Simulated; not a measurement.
# LaPd2Ge2, r2SCAN with spin-orbit coupling: a self-consistent calculation at fixed positions

Program: an electronic-structure code (development build), plane waves with its own PAW datasets. The cell is a crystal's, with a point defect. It was generated, and needn't be a real material.

## Input

Lengths are in Å, energies in eV and positions fractional. Keys for the starting density, mixing and convergence are left out.

```yaml
crystal:
  lattice:
    - [-0.011883, 4.313661, -0.019422]
    - [4.347179, -0.011883, 0.019483]
    - [2.144157, 2.174306, -5.152864]
  atoms:
    - { symbol: La, position: [0.999031, 0.000618, 0.002109] }
    - { symbol: Pd, position: [0.752195, 0.246847, 0.498862], spin: 1, spin_axis: [0.35797, 0.363, -0.86028] }
    - { symbol: Pd, position: [0.252214, 0.747928, 0.499607], spin: 1, spin_axis: [0.35797, 0.363, -0.86028] }
    - { symbol: Ge, position: [0.378414, 0.378637, 0.250302] }
    - { symbol: Ge, position: [0.628733, 0.62881, 0.745207] }
kpoints:
  mp_grid: { grid: [5, 5, 4], shift: [0.5, 0.0, 0.0] }
magnetization:
  noncollinear: true
  spin_orbit: true
scf:
  occupations: { method: cold, width: 0.0496 }
hamiltonian:
  pseudopotentials: { kind: paw_fr }
  xc: r2scan
basis:
  ecutwfc: 500
```

## Result

- Free energy: -28812.3461 eV per cell, -5762.4692 eV per atom (its zero depends on the PAW datasets)
- Energy extrapolated to zero smearing: -28812.3458 eV per cell
- Valence electrons: 75
- k-points at the start of the run: 100
- Spin: spinor wavefunctions, with every site's spin moment under 0.01 μB

Electrons near each atom are the smooth valence density's integral over a sphere (radii in Å: La 1.40, Pd 1.40, Ge 1.40). The spheres may overlap, only waves up to 11 Å⁻¹ are summed, and the values aren't ionic charges.

| Atom | Electrons |
|---|---|
| La 1 | 8.14 |
| Pd 2 | 17.50 |
| Pd 3 | 17.50 |
| Ge 4 | 13.21 |
| Ge 5 | 13.21 |

Long-wave Fourier components of the smooth valence density, as its integral over the cell times exp(-iG·r), in electrons:

| h k l | d, Å | Re | Im |
|---|---|---|---|
| 0 0 1 | 5.153 | -23.7 | -0.26 |
| 0 1 0 | 4.018 | -9.75 | 0.34 |
| 0 1 1 | 3.992 | -9.78 | 0.04 |
| 1 0 1 | 3.992 | -9.56 | 0.09 |
| 1 0 0 | 3.966 | -9.84 | 0.39 |
| 1 -1 0 | 3.070 | -0.12 | 0.79 |
| 1 1 1 | 3.054 | -0.15 | -0.84 |
| 0 1 -1 | 2.707 | 16.3 | -0.46 |
| 1 0 2 | 2.699 | 16.4 | 0.01 |
| 0 1 2 | 2.683 | 16.5 | -0.03 |
| 1 0 -1 | 2.675 | 16.1 | -0.41 |
| 1 -1 1 | 2.652 | 23.8 | -0.55 |
| 1 1 2 | 2.627 | 23.2 | 0.19 |
| 1 1 0 | 2.627 | 23.8 | 0.07 |

This state isn't known to be the ground state.
